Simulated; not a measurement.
# Tb3V3Tl3, PBE: a self-consistent calculation at fixed positions

Program: an electronic-structure code (development build), plane waves with its own PAW datasets. The cell is a known structure type with other elements put in, at an estimated volume. It was generated, and needn't be a real material.

## Input

Lengths are in Å, energies in eV and positions fractional. Keys for the starting density, mixing and convergence are left out.

```yaml
crystal:
  lattice:
    - [3.90502124, 6.76369237, 0.0]
    - [-3.90502124, 6.76369237, 0.0]
    - [0.0, 0.0, 3.7997252]
  atoms:
    - { symbol: Tb, position: [0.585, 0.415, 0.5], spin: 6.0 }
    - { symbol: Tb, position: [0.415, 0.0, 0.5], spin: -6.0 }
    - { symbol: Tb, position: [0.0, 0.585, 0.5], spin: 6.0 }
    - { symbol: V, position: [0.0, 0.0, 0.5], spin: -2.0 }
    - { symbol: Tl, position: [0.245, 0.755, 0.0] }
    - { symbol: Tl, position: [0.755, 0.0, 0.0] }
    - { symbol: Tl, position: [0.0, 0.245, 0.0] }
    - { symbol: V, position: [0.3333, 0.3334, 0.0], spin: 2.0 }
    - { symbol: V, position: [0.6667, 0.6666, 0.0], spin: -2.0 }
kpoints:
  mp_grid: { grid: [3, 3, 5], shift: [0.0, 0.0, 0.5] }
magnetization:
  spin_polarized: true
scf:
  occupations: { method: fermi_dirac }
hamiltonian:
  pseudopotentials: { kind: paw }
  xc: pbe
basis:
  ecutwfc: 420
```

## Result

- Free energy: -72898.4374 eV per cell, -8099.8264 eV per atom (its zero depends on the PAW datasets)
- Energy extrapolated to zero smearing: -72898.0896 eV per cell
- Valence electrons: 135
- k-points at the start of the run: 15
- Spin: collinear
- Total spin moment of the cell: about 2.6 μB

Electrons near each atom are the smooth valence density's integral over a sphere (radii in Å: Tb 1.40, V 1.40, Tl 1.40). The spheres may overlap, only waves up to 11 Å⁻¹ are summed, and the values aren't ionic charges. The spin moments are the program's own, from other spheres that don't overlap.

| Atom | Electrons | Spin moment, μB |
|---|---|---|
| Tb 1 | 16.81 | 5.86 |
| Tb 2 | 16.81 | -5.93 |
| Tb 3 | 16.81 | 5.85 |
| V 4 | 12.25 | -2.32 |
| Tl 5 | 11.52 | -0.02 |
| Tl 6 | 11.52 | -0.02 |
| Tl 7 | 11.52 | -0.02 |
| V 8 | 12.00 | 2.41 |
| V 9 | 12.00 | -2.57 |

Long-wave Fourier components of the smooth valence density, as its integral over the cell times exp(-iG·r), in electrons:

| h k l | d, Å | Re | Im |
|---|---|---|---|
| 0 1 0 | 6.764 | -0.17 | 0.00 |
| 1 0 0 | 6.764 | -0.15 | 0.00 |
| 1 1 0 | 6.764 | -0.15 | 0.00 |
| 1 -1 0 | 3.905 | 4.28 | -8.98 |
| 1 2 0 | 3.905 | 4.27 | -8.95 |
| 2 1 0 | 3.905 | 4.28 | 8.97 |
| 0 0 1 | 3.800 | -5.16 | 0.00 |
| 0 2 0 | 3.382 | 16.9 | 0.01 |
| 2 0 0 | 3.382 | 16.9 | 0.02 |
| 2 2 0 | 3.382 | 16.9 | -0.02 |
| 0 1 1 | 3.313 | -0.83 | 0.01 |
| 0 1 -1 | 3.313 | -0.83 | 0.01 |
| 1 0 1 | 3.313 | -0.81 | 0.00 |
| 1 0 -1 | 3.313 | -0.81 | 0.00 |

This state isn't known to be the ground state. An open f shell has many self-consistent states, and a run often ends in a higher one.
